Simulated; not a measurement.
# Nb2O4Na2, a composed functional: a self-consistent calculation at fixed positions

Program: an electronic-structure code (development build), plane waves with its own PAW datasets. The cell is strained, with displaced atoms. It was generated, and needn't be a real material.

## Input

Lengths are in Å, energies in eV and positions fractional. Keys for the starting density, mixing and convergence are left out.

```yaml
crystal:
  lattice:
    - [2.922643, -0.017924, 0.005898]
    - [-1.476844, 2.537905, 0.019998]
    - [0.023247, 0.104437, 11.511661]
  atoms:
    - { symbol: Nb, position: [0.646305, 0.314676, 0.253951] }
    - { symbol: Nb, position: [0.313118, 0.640477, 0.751408] }
    - { symbol: O, position: [0.300673, 0.677612, 0.134724] }
    - { symbol: O, position: [0.692133, 0.332402, 0.640327] }
    - { symbol: O, position: [0.349985, 0.648567, 0.351946] }
    - { symbol: O, position: [0.666093, 0.346981, 0.857864] }
    - { symbol: Na, position: [0.977415, 0.02458, 0.001681] }
    - { symbol: Na, position: [0.025103, 0.031965, 0.499221] }
kpoints:
  mp_grid: { grid: [5, 5, 1], shift: [0, 0, 0] }
magnetization:
  spin_polarized: false
scf:
  occupations: { method: fermi_dirac }
hamiltonian:
  pseudopotentials: { kind: paw }
  xc:
    exchange: hjs_pbesol
    correlation: pbesol
    exx: { coeff: 0.185, omega: 0.182 }
basis:
  ecutwfc: 420
```

## Result

The hybrid ran on the mesh above. Its free energy and density were then corrected to a 7×7×2 mesh, by adding the change that a PBEsol run showed between the two meshes.

- Free energy: -14230.4382 eV per cell, -1778.8048 eV per atom (its zero depends on the PAW datasets)
- Valence electrons: 68
- k-points at the start of the run: 13
- Spin: not polarised

Electrons near each atom are the smooth valence density's integral over a sphere (radii in Å: Nb 1.40, O 0.95, Na 1.40). The spheres may overlap, only waves up to 11 Å⁻¹ are summed, and the values aren't ionic charges.

| Atom | Electrons |
|---|---|
| Nb 1 | 12.02 |
| Nb 2 | 11.98 |
| O 3 | 5.74 |
| O 4 | 5.79 |
| O 5 | 5.88 |
| O 6 | 5.82 |
| Na 7 | 8.62 |
| Na 8 | 8.56 |

Long-wave Fourier components of the smooth valence density, as the integral over the cell of the density times exp(-iG·r), in electrons:

| h k l | d, Å | Re | Im |
|---|---|---|---|
| 0 0 1 | 11.510 | 0.16 | -0.12 |
| 0 0 2 | 5.755 | -9.64 | 0.34 |
| 0 0 3 | 3.837 | 0.92 | -0.29 |
| 0 0 4 | 2.877 | 10.1 | -2.57 |
| 1 -1 0 | 2.544 | -1.25 | 2.04 |
| 0 1 0 | 2.529 | -1.62 | -2.92 |
| 1 0 0 | 2.517 | 0.05 | -0.60 |
| 1 -1 -1 | 2.487 | -1.55 | 1.08 |
| 1 -1 1 | 2.481 | -0.07 | 0.82 |
| 0 1 1 | 2.479 | 1.36 | -0.42 |
| 1 0 1 | 2.465 | -1.29 | 2.14 |
| 0 1 -1 | 2.460 | -1.05 | 2.45 |
| 1 0 -1 | 2.452 | 1.90 | -0.29 |
| 1 -1 -2 | 2.332 | 17.6 | -0.25 |

This state isn't known to be the ground state.
